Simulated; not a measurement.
# Cs2InLiCl6, PBE with spin-orbit coupling: a self-consistent calculation at fixed positions

Program: an electronic-structure code (development build), plane waves with its own PAW datasets. The cell is a known structure type with other elements put in, at an estimated volume. It was generated, and needn't be a real material.

## Input

Lengths are in Å, energies in eV and positions fractional. Keys for the starting density, mixing and convergence are left out.

```yaml
crystal:
  lattice:
    - [0.0, 5.263057, 5.263057]
    - [5.263057, 0.0, 5.263057]
    - [5.263057, 5.263057, 0.0]
  atoms:
    - { symbol: Cs, position: [0.25, 0.25, 0.25] }
    - { symbol: Cs, position: [0.75, 0.75, 0.75] }
    - { symbol: In, position: [0.0, 0.0, 0.0] }
    - { symbol: Li, position: [0.5, 0.5, 0.5] }
    - { symbol: Cl, position: [0.76021, 0.23979, 0.23979] }
    - { symbol: Cl, position: [0.23979, 0.76021, 0.23979] }
    - { symbol: Cl, position: [0.23979, 0.76021, 0.76021] }
    - { symbol: Cl, position: [0.76021, 0.23979, 0.76021] }
    - { symbol: Cl, position: [0.23979, 0.23979, 0.76021] }
    - { symbol: Cl, position: [0.76021, 0.76021, 0.23979] }
kpoints:
  mp_grid: { grid: [3, 3, 3], shift: [0.0, 0.0, 0.0] }
magnetization:
  noncollinear: true
  spin_orbit: true
scf:
  occupations: { method: cold, width: 0.12 }
hamiltonian:
  pseudopotentials: { kind: paw_fr }
  xc: pbe
basis:
  ecutwfc: 420
```

## Result

- Free energy: -23648.0341 eV per cell, -2364.8034 eV per atom (its zero depends on the PAW datasets)
- Energy extrapolated to zero smearing: -23648.0341 eV per cell
- Valence electrons: 76
- k-points at the start of the run: 4
- Spin: spinor wavefunctions, with every site's spin moment under 0.01 μB

Electrons near each atom are the smooth valence density's integral over a sphere (radii in Å: Cs 1.40, In 1.40, Li 1.40, Cl 1.28). The spheres may overlap, only waves up to 11 Å⁻¹ are summed, and the values aren't ionic charges.

| Atom | Electrons |
|---|---|
| Cs 1 | 6.68 |
| Cs 2 | 6.68 |
| In 3 | 11.38 |
| Li 4 | 2.35 |
| Cl 5 | 6.23 |
| Cl 6 | 6.23 |
| Cl 7 | 6.23 |
| Cl 8 | 6.23 |
| Cl 9 | 6.23 |
| Cl 10 | 6.23 |

Long-wave Fourier components of the smooth valence density, as its integral over the cell times exp(-iG·r), in electrons:

| h k l | d, Å | Re | Im |
|---|---|---|---|
| 0 0 1 | 6.077 | 10.8 | 0.00 |
| 0 1 0 | 6.077 | 10.8 | 0.00 |
| 1 0 0 | 6.077 | 10.8 | 0.00 |
| 1 1 1 | 6.077 | 10.8 | 0.00 |
| 0 1 1 | 5.263 | 12.0 | 0.00 |
| 1 0 1 | 5.263 | 12.0 | 0.00 |
| 1 1 0 | 5.263 | 12.0 | 0.00 |
| 0 1 -1 | 3.721 | 10.2 | 0.00 |
| 1 0 -1 | 3.721 | 10.2 | 0.00 |
| 1 1 2 | 3.721 | 10.2 | 0.00 |
| 1 2 1 | 3.721 | 10.2 | 0.00 |
| 1 -1 0 | 3.721 | 10.2 | 0.00 |
| 2 1 1 | 3.721 | 10.2 | 0.00 |
| 0 1 2 | 3.174 | 5.51 | 0.00 |

This state isn't known to be the ground state.
